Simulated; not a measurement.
# F6CdMn, PBE +U with spin-orbit coupling: a self-consistent calculation at fixed positions

Program: an electronic-structure code (development build), plane waves with its own PAW datasets. The cell is a known structure type with other elements put in, at an estimated volume. It was generated, and needn't be a real material.

## Input

Lengths are in Å, energies in eV and positions fractional. Keys for the starting density, mixing and convergence are left out.

```yaml
crystal:
  lattice:
    - [5.2891, 0.0, 0.0]
    - [-2.64455, 4.580499, 0.0]
    - [-2.64455, 1.526833, 4.667433]
  atoms:
    - { symbol: F, position: [0.385, 0.96, 0.21] }
    - { symbol: F, position: [0.04, 0.215, 0.21] }
    - { symbol: F, position: [0.785, 0.615, 0.21] }
    - { symbol: F, position: [0.615, 0.04, 0.79] }
    - { symbol: F, position: [0.96, 0.785, 0.79] }
    - { symbol: F, position: [0.215, 0.385, 0.79] }
    - { symbol: Cd, position: [0.0, 0.0, 0.0] }
    - { symbol: Mn, position: [0.5, 0.5, 0.5], spin: 4.5, spin_axis: [-0.61904, -0.41885, 0.66434] }
kpoints:
  mp_grid: { grid: [4, 4, 4], shift: [0.0, 0.0, 0.5] }
magnetization:
  noncollinear: true
  spin_orbit: true
scf:
  occupations: { method: fermi_dirac }
hamiltonian:
  pseudopotentials: { kind: paw_fr }
  xc: pbe
  hubbard:
    projectors: all-electron-ortho-atomic
    sites: [{ species: Mn, l: d, u_eff: 3.44 }]
basis:
  ecutwfc: 420
```

## Result

- Free energy: -16998.6490 eV per cell, -2124.8311 eV per atom (its zero depends on the PAW datasets)
- Energy extrapolated to zero smearing: -16998.6358 eV per cell
- Valence electrons: 77
- k-points at the start of the run: 32
- Spin: spinor wavefunctions
- Total spin moment of the cell: about (-2.5, -1.7, 0.0) μB

Electrons near each atom are the smooth valence density's integral over a sphere (radii in Å: F 0.96, Cd 1.40, Mn 1.40). The spheres may overlap, only waves up to 11 Å⁻¹ are summed, and the values aren't ionic charges. The spin moments are the program's own, under a smooth weight round each atom that overlaps its neighbours', so an atom can show some of a neighbour's spin and they needn't add up to the total.

| Atom | Electrons | Spin moment (x, y, z), μB |
|---|---|---|
| F 1 | 6.70 | 0.16, 0.12, 0.00 |
| F 2 | 6.70 | 0.16, 0.12, 0.00 |
| F 3 | 6.70 | 0.16, 0.12, 0.00 |
| F 4 | 6.70 | 0.16, 0.12, 0.00 |
| F 5 | 6.70 | 0.16, 0.12, 0.00 |
| F 6 | 6.70 | 0.16, 0.12, 0.00 |
| Cd 7 | 20.47 | 0.51, 0.36, 0.00 |
| Mn 8 | 13.35 | -3.60, -2.45, -0.02 |

Eigenvalues of the Hubbard occupation matrices (spin and orbital together):

- Mn 8 3d: 0.01 0.01 0.01 0.05 0.05 0.98 0.98 1.00 1.00 1.00

Long-wave Fourier components of the smooth valence density, as its integral over the cell times exp(-iG·r), in electrons:

| h k l | d, Å | Re | Im |
|---|---|---|---|
| 0 0 1 | 4.667 | 13.7 | 0.00 |
| 0 1 0 | 4.354 | 9.48 | 0.00 |
| 1 0 0 | 4.354 | 9.48 | 0.00 |
| 1 -1 -1 | 4.354 | 9.48 | 0.00 |
| 0 1 1 | 3.833 | 27.0 | 0.00 |
| 1 0 -1 | 3.833 | 27.0 | 0.00 |
| 1 -1 0 | 3.833 | 27.0 | 0.00 |
| 0 1 -1 | 2.781 | 24.1 | 0.00 |
| 1 0 1 | 2.781 | 24.1 | 0.00 |
| 1 -1 -2 | 2.781 | 24.1 | 0.00 |
| 1 1 0 | 2.645 | 7.45 | 0.00 |
| 1 -2 -1 | 2.645 | 7.45 | 0.00 |
| 2 -1 -1 | 2.645 | 7.45 | 0.00 |
| 0 1 2 | 2.389 | -1.68 | 0.00 |

This state isn't known to be the ground state.
